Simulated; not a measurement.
# PdRh2, PBEsol: a self-consistent calculation at fixed positions

Program: an electronic-structure code (development build), plane waves with its own PAW datasets. The cell is a known structure type with other elements put in, at an estimated volume. It was generated, and needn't be a real material.

## Input

Lengths are in Å, energies in eV and positions fractional. Keys for the starting density, mixing and convergence are left out.

```yaml
crystal:
  lattice:
    - [0.0, 2.832816, 2.832816]
    - [2.832816, 0.0, 2.832816]
    - [2.832816, 2.832816, 0.0]
  atoms:
    - { symbol: Pd, position: [0.0, 0.0, 0.0] }
    - { symbol: Rh, position: [0.25, 0.25, 0.25] }
    - { symbol: Rh, position: [0.75, 0.75, 0.75] }
kpoints:
  mp_grid: { grid: [6, 6, 6], shift: [0.0, 0.0, 0.0] }
magnetization:
  spin_polarized: false
scf:
  occupations: { method: fermi_dirac, width: 0.0171 }
  lower_state_search: "off"
hamiltonian:
  pseudopotentials: { kind: paw }
  xc: pbesol
basis:
  ecutwfc: 420
```

## Result

- Free energy: -19581.4921 eV per cell, -6527.1640 eV per atom (its zero depends on the PAW datasets)
- Energy extrapolated to zero smearing: -19581.4888 eV per cell
- Valence electrons: 52
- k-points at the start of the run: 16
- Spin: not polarised

Electrons near each atom are the smooth valence density's integral over a sphere (radii in Å: Pd 1.40, Rh 1.40). The spheres may overlap, only waves up to 11 Å⁻¹ are summed, and the values aren't ionic charges.

| Atom | Electrons |
|---|---|
| Pd 1 | 18.06 |
| Rh 2 | 16.45 |
| Rh 3 | 16.45 |

Long-wave Fourier components of the smooth valence density, as its integral over the cell times exp(-iG·r), in electrons:

| h k l | d, Å | Re | Im |
|---|---|---|---|
| 0 0 1 | 3.271 | 12.3 | 0.00 |
| 0 1 0 | 3.271 | 12.3 | 0.00 |
| 1 0 0 | 3.271 | 12.3 | 0.00 |
| 1 1 1 | 3.271 | 12.3 | 0.00 |
| 0 1 1 | 2.833 | -9.19 | 0.00 |
| 1 0 1 | 2.833 | -9.19 | 0.00 |
| 1 1 0 | 2.833 | -9.19 | 0.00 |
| 1 2 1 | 2.003 | 20.7 | 0.00 |
| 2 1 1 | 2.003 | 20.7 | 0.00 |
| 0 1 -1 | 2.003 | 20.7 | 0.00 |
| 1 0 -1 | 2.003 | 20.7 | 0.00 |
| 1 1 2 | 2.003 | 20.7 | 0.00 |
| 1 -1 0 | 2.003 | 20.7 | 0.00 |
| 0 1 2 | 1.708 | 5.52 | 0.00 |

This state isn't known to be the ground state.
